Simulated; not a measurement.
# CeSi2Cr2C, r2SCAN: a self-consistent calculation at fixed positions

Program: an electronic-structure code (development build), plane waves with its own PAW datasets. The cell matches entry 1522008 of the Crystallography Open Database, at 1.049 times its volume per atom.

## Input

Lengths are in Å, energies in eV and positions fractional. Keys for the starting density, mixing and convergence are left out.

```yaml
crystal:
  lattice:
    - [4.07823, 0.0, 0.0]
    - [0.0, 4.07823, 0.0]
    - [0.0, 0.0, 5.3716]
  atoms:
    - { symbol: Ce, position: [0.0, 0.0, 0.0] }
    - { symbol: Si, position: [0.5, 0.5, 0.224] }
    - { symbol: Si, position: [0.5, 0.5, 0.776] }
    - { symbol: Cr, position: [0.0, 0.5, 0.5] }
    - { symbol: Cr, position: [0.5, 0.0, 0.5] }
    - { symbol: C, position: [0.0, 0.0, 0.5] }
kpoints:
  mp_grid: { grid: [5, 5, 4], shift: [0.5, 0.5, 0.0] }
magnetization:
  spin_polarized: false
scf:
  occupations: { method: fermi_dirac }
  lower_state_search: standard
hamiltonian:
  pseudopotentials: { kind: paw }
  xc: r2scan
basis:
  ecutwfc: 500
```

## Result

- Free energy: -14887.2126 eV per cell, -2481.2021 eV per atom (its zero depends on the PAW datasets)
- Energy extrapolated to zero smearing: -14887.1111 eV per cell
- Valence electrons: 52
- k-points at the start of the run: 18
- Spin: not polarised

Electrons near each atom are the smooth valence density's integral over a sphere (radii in Å: Ce 1.40, Si 1.40, Cr 1.40, C 1.06). The spheres may overlap, only waves up to 11 Å⁻¹ are summed, and the values aren't ionic charges.

| Atom | Electrons |
|---|---|
| Ce 1 | 9.33 |
| Si 2 | 3.60 |
| Si 3 | 3.60 |
| Cr 4 | 13.85 |
| Cr 5 | 13.85 |
| C 6 | 3.85 |

Long-wave Fourier components of the smooth valence density, as its integral over the cell times exp(-iG·r), in electrons:

| h k l | d, Å | Re | Im |
|---|---|---|---|
| 0 0 1 | 5.372 | -18.3 | 0.00 |
| 0 1 0 | 4.078 | 5.80 | 0.00 |
| 1 0 0 | 4.078 | 5.80 | 0.00 |
| 0 1 1 | 3.248 | 2.18 | 0.00 |
| 0 1 -1 | 3.248 | 2.18 | 0.00 |
| 1 0 1 | 3.248 | 2.18 | 0.00 |
| 1 0 -1 | 3.248 | 2.18 | 0.00 |
| 1 1 0 | 2.884 | -9.95 | 0.00 |
| 1 -1 0 | 2.884 | -9.95 | 0.00 |
| 0 0 2 | 2.686 | 21.5 | 0.00 |
| 1 1 1 | 2.541 | 18.0 | 0.00 |
| 1 1 -1 | 2.541 | 18.0 | 0.00 |
| 1 -1 1 | 2.541 | 18.0 | 0.00 |
| 1 -1 -1 | 2.541 | 18.0 | 0.00 |

This state isn't known to be the ground state.
